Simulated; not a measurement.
# K4P2Sn2, r2SCAN: a self-consistent calculation at fixed positions

Program: an electronic-structure code (development build), plane waves with its own PAW datasets. The cell is a known structure type with other elements put in, at an estimated volume. It was generated, and needn't be a real material.

## Input

Lengths are in Å, energies in eV and positions fractional. Keys for the starting density, mixing and convergence are left out.

```yaml
crystal:
  lattice:
    - [5.231473, 4.154111, 0.0]
    - [5.231473, -4.154111, 0.0]
    - [0.0, 0.0, -6.293803]
  atoms:
    - { symbol: K, position: [0.6822, 0.9744, 0.76] }
    - { symbol: K, position: [0.3178, 0.0256, 0.26] }
    - { symbol: K, position: [0.9744, 0.6822, 0.24] }
    - { symbol: K, position: [0.0256, 0.3178, 0.74] }
    - { symbol: P, position: [0.5023, 0.5023, 0.0] }
    - { symbol: P, position: [0.4977, 0.4977, 0.5] }
    - { symbol: Sn, position: [0.237, 0.763, 0.75] }
    - { symbol: Sn, position: [0.763, 0.237, 0.25] }
kpoints:
  mp_grid: { grid: [3, 3, 3], shift: [0.0, 0.0, 0.0] }
magnetization:
  spin_polarized: false
scf:
  occupations: { method: fermi_dirac }
  lower_state_search: "off"
hamiltonian:
  pseudopotentials: { kind: paw }
  xc: r2scan
basis:
  ecutwfc: 500
```

## Result

- Free energy: -19765.9573 eV per cell, -2470.7447 eV per atom (its zero depends on the PAW datasets)
- Energy extrapolated to zero smearing: -19765.8296 eV per cell
- Valence electrons: 74
- k-points at the start of the run: 8
- Spin: not polarised

Electrons near each atom are the smooth valence density's integral over a sphere (radii in Å: K 1.40, P 1.39, Sn 1.40). The spheres may overlap, only waves up to 11 Å⁻¹ are summed, and the values aren't ionic charges.

| Atom | Electrons |
|---|---|
| K 1 | 7.83 |
| K 2 | 7.83 |
| K 3 | 7.83 |
| K 4 | 7.83 |
| P 5 | 4.17 |
| P 6 | 4.17 |
| Sn 7 | 12.20 |
| Sn 8 | 12.20 |

Long-wave Fourier components of the smooth valence density, as its integral over the cell times exp(-iG·r), in electrons:

| h k l | d, Å | Re | Im |
|---|---|---|---|
| 0 1 0 | 6.506 | 2.49 | 0.00 |
| 1 0 0 | 6.506 | 2.49 | 0.00 |
| 1 1 0 | 5.231 | 14.5 | 0.00 |
| 0 1 1 | 4.524 | -11.5 | 0.99 |
| 0 1 -1 | 4.524 | 11.5 | 0.99 |
| 1 0 1 | 4.524 | 11.5 | 0.99 |
| 1 0 -1 | 4.524 | -11.5 | 0.99 |
| 1 -1 0 | 4.154 | -20.9 | 0.00 |
| 1 1 1 | 4.023 | 0.00 | 1.12 |
| 1 1 -1 | 4.023 | 0.00 | 1.12 |
| 1 -1 1 | 3.467 | -18.5 | 0.00 |
| 1 -1 -1 | 3.467 | 18.5 | 0.00 |
| 0 2 0 | 3.253 | -9.91 | 0.00 |
| 2 0 0 | 3.253 | -9.91 | 0.00 |

This state isn't known to be the ground state.
